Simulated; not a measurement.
# SrTiRb2F6, PBE with on-site exact exchange: a self-consistent calculation at fixed positions

Program: an electronic-structure code (development build), plane waves with its own PAW datasets. The cell is a known structure type with other elements put in, at an estimated volume. It was generated, and needn't be a real material.

## Input

Lengths are in Å, energies in eV and positions fractional. Keys for the starting density, mixing and convergence are left out.

```yaml
crystal:
  lattice:
    - [0.0, 4.31164813, 4.31164813]
    - [4.31164813, 0.0, 4.31164813]
    - [4.31164813, 4.31164813, 0.0]
  symmetry: { detect: false, time_reversal: true }
  atoms:
    - { symbol: Sr, position: [0.5, 0.5, 0.5] }
    - { symbol: Ti, position: [0.0, 0.0, 0.0], spin: 1.0 }
    - { symbol: Rb, position: [0.25, 0.25, 0.25] }
    - { symbol: Rb, position: [0.75, 0.75, 0.75] }
    - { symbol: F, position: [0.766, 0.234, 0.234] }
    - { symbol: F, position: [0.234, 0.766, 0.234] }
    - { symbol: F, position: [0.234, 0.766, 0.766] }
    - { symbol: F, position: [0.766, 0.234, 0.766] }
    - { symbol: F, position: [0.234, 0.234, 0.766] }
    - { symbol: F, position: [0.766, 0.766, 0.234] }
kpoints:
  mp_grid: { grid: [4, 4, 4], shift: [0.0, 0.0, 0.0] }
magnetization:
  spin_polarized: true
scf:
  occupations: { method: tetrahedron }
  lower_state_search: "off"
hamiltonian:
  pseudopotentials: { kind: paw }
  xc: pbe
  hubbard:
    projectors: all-electron-ortho-atomic
    sites: [{ l: d, exx: { coeff: 0.25 }, site: 1 }]
basis:
  ecutwfc: 420
```

## Result

- Free energy: -17439.5820 eV per cell, -1743.9582 eV per atom (its zero depends on the PAW datasets)
- Valence electrons: 82
- k-points at the start of the run: 36
- Spin: collinear
- Total spin moment of the cell: about 2.0 μB

Electrons near each atom are the smooth valence density's integral over a sphere (radii in Å: Sr 1.40, Ti 1.40, Rb 1.40, F 0.96). The spheres may overlap, only waves up to 11 Å⁻¹ are summed, and the values aren't ionic charges. The spin moments are the program's own, from other spheres that don't overlap.

| Atom | Electrons | Spin moment, μB |
|---|---|---|
| Sr 1 | 8.31 | 0.01 |
| Ti 2 | 11.58 | 1.30 |
| Rb 3 | 7.46 | 0.00 |
| Rb 4 | 7.46 | 0.00 |
| F 5 | 6.76 | 0.01 |
| F 6 | 6.76 | 0.01 |
| F 7 | 6.76 | 0.01 |
| F 8 | 6.76 | 0.01 |
| F 9 | 6.76 | 0.01 |
| F 10 | 6.76 | 0.01 |

Eigenvalues of the Hubbard occupation matrices (spin up; spin down):

- Ti 2 3d: 0.05 0.12 0.12 0.98 0.98; 0.05 0.05 0.05 0.11 0.11

Long-wave Fourier components of the smooth valence density, as its integral over the cell times exp(-iG·r), in electrons:

| h k l | d, Å | Re | Im |
|---|---|---|---|
| 0 0 1 | 4.979 | 6.46 | 0.00 |
| 0 1 0 | 4.979 | 6.42 | 0.00 |
| 1 0 0 | 4.979 | 6.46 | 0.00 |
| 1 1 1 | 4.979 | 6.42 | 0.00 |
| 0 1 1 | 4.312 | 16.8 | 0.00 |
| 1 0 1 | 4.312 | 16.9 | 0.00 |
| 1 1 0 | 4.312 | 16.8 | 0.00 |
| 0 1 -1 | 3.049 | 10.1 | 0.00 |
| 1 0 -1 | 3.049 | 10.2 | 0.00 |
| 1 1 2 | 3.049 | 10.1 | 0.00 |
| 1 2 1 | 3.049 | 9.93 | 0.00 |
| 1 -1 0 | 3.049 | 10.1 | 0.00 |
| 2 1 1 | 3.049 | 10.1 | 0.00 |
| 0 1 2 | 2.600 | 1.74 | 0.00 |

This state isn't known to be the ground state.
